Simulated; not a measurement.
# Lu3Ru6Si6, PBE: a self-consistent calculation at fixed positions

Program: an electronic-structure code (development build), plane waves with its own PAW datasets. The cell is a slab in vacuum. It was generated, and needn't be a real material.

## Input

Lengths are in Å, energies in eV and positions fractional. Keys for the starting density, mixing and convergence are left out.

```yaml
crystal:
  lattice:
    - [4.166773, 0.0, 0.0]
    - [1.918996, 5.034639, 0.0]
    - [0.0, 0.0, 18.473561]
  atoms:
    - { symbol: Lu, position: [0.854417, 0.291555, 0.175654] }
    - { symbol: Lu, position: [0.737062, 0.562051, 0.387762] }
    - { symbol: Lu, position: [0.51725, 0.915116, 0.590919] }
    - { symbol: Ru, position: [0.122315, 0.697458, 0.125838] }
    - { symbol: Ru, position: [0.946884, 0.014913, 0.333263] }
    - { symbol: Ru, position: [0.82301, 0.304801, 0.545882] }
    - { symbol: Ru, position: [0.740792, 0.533937, 0.031232] }
    - { symbol: Ru, position: [0.519596, 0.871486, 0.231106] }
    - { symbol: Ru, position: [0.377412, 0.15918, 0.444563] }
    - { symbol: Si, position: [0.254123, 0.494947, 0.029696] }
    - { symbol: Si, position: [0.082495, 0.805634, 0.234537] }
    - { symbol: Si, position: [0.899652, 0.110311, 0.444472] }
    - { symbol: Si, position: [0.590544, 0.755022, 0.12168] }
    - { symbol: Si, position: [0.44452, 0.055134, 0.327245] }
    - { symbol: Si, position: [0.284628, 0.373089, 0.533486] }
kpoints:
  mp_grid: { grid: [5, 4, 1], shift: [0.5, 0.0, 0.0] }
magnetization:
  spin_polarized: false
scf:
  occupations: { method: fermi_dirac }
  lower_state_search: "off"
hamiltonian:
  pseudopotentials: { kind: paw }
  xc: pbe
basis:
  ecutwfc: 420
```

## Result

- Free energy: -83270.4577 eV per cell, -5551.3638 eV per atom (its zero depends on the PAW datasets)
- Energy extrapolated to zero smearing: -83270.3168 eV per cell
- Valence electrons: 195
- k-points at the start of the run: 11
- Spin: not polarised

Electrons near each atom are the smooth valence density's integral over a sphere (radii in Å: Lu 1.40, Ru 1.40, Si 1.40). The spheres may overlap, only waves up to 11 Å⁻¹ are summed, and the values aren't ionic charges.

| Atom | Electrons |
|---|---|
| Lu 1 | 22.94 |
| Lu 2 | 22.93 |
| Lu 3 | 22.81 |
| Ru 4 | 16.36 |
| Ru 5 | 16.28 |
| Ru 6 | 15.88 |
| Ru 7 | 15.94 |
| Ru 8 | 16.40 |
| Ru 9 | 16.36 |
| Si 10 | 4.76 |
| Si 11 | 5.53 |
| Si 12 | 5.42 |
| Si 13 | 5.65 |
| Si 14 | 5.47 |
| Si 15 | 5.18 |

Long-wave Fourier components of the smooth valence density, as its integral over the cell times exp(-iG·r), in electrons:

| h k l | d, Å | Re | Im |
|---|---|---|---|
| 0 0 1 | 18.474 | -40.0 | -80.4 |
| 0 0 2 | 9.237 | 19.4 | -28.9 |
| 0 0 3 | 6.158 | -14.1 | -0.44 |
| 0 1 0 | 5.035 | 1.74 | -1.41 |
| 0 1 1 | 4.857 | -27.7 | 22.1 |
| 0 1 -1 | 4.857 | -31.5 | 11.5 |
| 0 0 4 | 4.618 | -27.9 | -5.22 |
| 0 1 2 | 4.421 | -15.3 | -12.7 |
| 0 1 -2 | 4.421 | -26.6 | -8.95 |
| 0 1 3 | 3.898 | 0.06 | 64.4 |
| 0 1 -3 | 3.898 | -0.62 | -14.2 |
| 1 0 0 | 3.893 | -5.60 | 45.1 |
| 1 0 1 | 3.810 | 43.0 | -27.0 |
| 1 0 -1 | 3.810 | 2.49 | 10.8 |

This state isn't known to be the ground state.
